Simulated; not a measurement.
# Er6Cs2, r2SCAN +U: a self-consistent calculation at fixed positions

Program: an electronic-structure code (development build), plane waves with its own PAW datasets. The cell is a known structure type with other elements put in, at an estimated volume. It was generated, and needn't be a real material.

## Input

Lengths are in Å, energies in eV and positions fractional. Keys for the starting density, mixing and convergence are left out.

```yaml
crystal:
  lattice:
    - [6.40565783, 0.0, 0.0]
    - [0.0, 6.40565783, 0.0]
    - [0.0, 0.0, 6.40565783]
  atoms:
    - { symbol: Er, position: [0.25, 0.0, 0.5], spin: 3.0 }
    - { symbol: Er, position: [0.5, 0.75, 0.0], spin: 3.0 }
    - { symbol: Er, position: [0.75, 0.0, 0.5], spin: 3.0 }
    - { symbol: Er, position: [0.5, 0.25, 0.0], spin: 3.0 }
    - { symbol: Er, position: [0.0, 0.5, 0.75], spin: 3.0 }
    - { symbol: Er, position: [0.0, 0.5, 0.25], spin: 3.0 }
    - { symbol: Cs, position: [0.0, 0.0, 0.0] }
    - { symbol: Cs, position: [0.5, 0.5, 0.5] }
kpoints:
  mp_grid: { grid: [3, 3, 3], shift: [0.5, 0.5, 0.5] }
magnetization:
  spin_polarized: true
scf:
  occupations: { method: fermi_dirac }
hamiltonian:
  pseudopotentials: { kind: paw }
  xc: r2scan
  hubbard: { projectors: atomic, sites: [{ species: Er, l: f, u_eff: 4.03 }] }
basis:
  ecutwfc: 500
```

## Result

- Free energy: -83962.8151 eV per cell, -10495.3519 eV per atom (its zero depends on the PAW datasets)
- Energy extrapolated to zero smearing: -83962.6607 eV per cell
- Valence electrons: 150
- k-points at the start of the run: 14 (the crystal's symmetry wasn't imposed)
- Spin: collinear
- Total spin moment of the cell: about 24.0 μB

Electrons near each atom are the smooth valence density's integral over a sphere (radii in Å: Er 1.40, Cs 1.40). The spheres may overlap, only waves up to 11 Å⁻¹ are summed, and the values aren't ionic charges. The spin moments are the program's own, from other spheres that don't overlap.

| Atom | Electrons | Spin moment, μB |
|---|---|---|
| Er 1 | 19.80 | 3.44 |
| Er 2 | 19.80 | 3.44 |
| Er 3 | 19.80 | 3.44 |
| Er 4 | 19.80 | 3.44 |
| Er 5 | 19.80 | 3.44 |
| Er 6 | 19.80 | 3.44 |
| Cs 7 | 6.74 | 0.15 |
| Cs 8 | 6.75 | 0.14 |

Long-wave Fourier components of the smooth valence density, as its integral over the cell times exp(-iG·r), in electrons:

| h k l | d, Å | Re | Im |
|---|---|---|---|
| 0 1 1 | 4.529 | -25.0 | 0.00 |
| 0 1 -1 | 4.529 | -25.0 | 0.00 |
| 1 0 1 | 4.529 | -25.0 | 0.00 |
| 1 0 -1 | 4.529 | -25.0 | 0.00 |
| 1 1 0 | 4.529 | -25.0 | 0.00 |
| 1 -1 0 | 4.529 | -25.0 | 0.00 |
| 0 0 2 | 3.203 | 36.5 | 0.00 |
| 0 2 0 | 3.203 | 36.5 | 0.00 |
| 2 0 0 | 3.203 | 36.5 | 0.00 |
| 0 1 2 | 2.865 | 55.1 | 0.00 |
| 0 1 -2 | 2.865 | 55.1 | 0.00 |
| 0 2 1 | 2.865 | -55.1 | 0.00 |
| 0 2 -1 | 2.865 | -55.1 | 0.00 |
| 1 0 2 | 2.865 | -55.1 | 0.00 |

This state isn't known to be the ground state. An open f shell has many self-consistent states, and a run often ends in a higher one.
